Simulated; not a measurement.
# ZnPtC6N6, a composed functional: a self-consistent calculation at fixed positions

Program: an electronic-structure code (development build), plane waves with its own PAW datasets. The cell is strained, with displaced atoms. It was generated, and needn't be a real material.

## Input

Lengths are in Å, energies in eV and positions fractional. Keys for the starting density, mixing and convergence are left out.

```yaml
crystal:
  lattice:
    - [0.01786737, 5.41074532, 5.23489543]
    - [5.35533082, -0.03270862, 5.28547141]
    - [5.29478733, 5.40077781, 0.02783487]
  atoms:
    - { symbol: Zn, position: [0.49622178, 0.48987634, 0.50338246] }
    - { symbol: Pt, position: [0.00748137, 0.98827732, 0.00618085] }
    - { symbol: C, position: [0.18377107, 0.20241842, 0.8149835] }
    - { symbol: C, position: [0.80285935, 0.80349006, 0.19574852] }
    - { symbol: C, position: [0.80658786, 0.19178092, 0.19824536] }
    - { symbol: C, position: [0.18555071, 0.80637905, 0.81884306] }
    - { symbol: C, position: [0.19759319, 0.80860881, 0.18581337] }
    - { symbol: C, position: [0.79703132, 0.19153409, 0.80987223] }
    - { symbol: "N", position: [0.30088418, 0.29314537, 0.70554678] }
    - { symbol: "N", position: [0.69681251, 0.71565545, 0.29651224] }
    - { symbol: "N", position: [0.70308202, 0.30212958, 0.29341358] }
    - { symbol: "N", position: [0.28389862, 0.72245462, 0.69990313] }
    - { symbol: "N", position: [0.29324252, 0.69812518, 0.30180335] }
    - { symbol: "N", position: [0.70455581, 0.29612439, 0.7039983] }
kpoints:
  mp_grid: { grid: [3, 3, 3], shift: [0.5, 0.5, 0.0] }
magnetization:
  spin_polarized: false
scf:
  occupations: { method: fermi_dirac }
  lower_state_search: "off"
hamiltonian:
  pseudopotentials: { kind: paw }
  xc: { exchange: r2scan, correlation: pbesol }
basis:
  ecutwfc: 500
```

## Result

- Free energy: -19704.5993 eV per cell, -1407.4714 eV per atom (its zero depends on the PAW datasets)
- Energy extrapolated to zero smearing: -19704.5993 eV per cell
- Valence electrons: 84
- k-points at the start of the run: 14
- Spin: not polarised

Electrons near each atom are the smooth valence density's integral over a sphere (radii in Å: Zn 1.40, Pt 1.40, C 1.06, N 1.02). The spheres may overlap, only waves up to 11 Å⁻¹ are summed, and the values aren't ionic charges.

| Atom | Electrons |
|---|---|
| Zn 1 | 11.23 |
| Pt 2 | 17.57 |
| C 3 | 4.92 |
| C 4 | 5.27 |
| C 5 | 4.89 |
| C 6 | 5.05 |
| C 7 | 4.71 |
| C 8 | 4.91 |
| N 9 | 5.54 |
| N 10 | 5.73 |
| N 11 | 5.52 |
| N 12 | 5.53 |
| N 13 | 5.36 |
| N 14 | 5.55 |

Long-wave Fourier components of the smooth valence density, as its integral over the cell times exp(-iG·r), in electrons:

| h k l | d, Å | Re | Im |
|---|---|---|---|
| 0 1 0 | 6.206 | 4.65 | 0.67 |
| 1 1 1 | 6.157 | 3.98 | -0.75 |
| 1 0 0 | 6.127 | 4.22 | -0.89 |
| 0 0 1 | 6.112 | 4.45 | -0.55 |
| 1 0 1 | 5.422 | 43.9 | -0.89 |
| 0 1 1 | 5.316 | 43.7 | 1.04 |
| 1 1 0 | 5.246 | 43.4 | 1.52 |
| 1 -1 0 | 3.811 | 13.6 | -2.21 |
| 1 1 2 | 3.781 | 14.1 | -0.57 |
| 0 1 -1 | 3.778 | 13.8 | 1.66 |
| 2 1 1 | 3.762 | 13.6 | -0.01 |
| 1 2 1 | 3.762 | 13.1 | 3.53 |
| 1 0 -1 | 3.706 | 14.0 | -0.29 |
| 1 -1 1 | 3.269 | 4.38 | -1.97 |

This state isn't known to be the ground state.
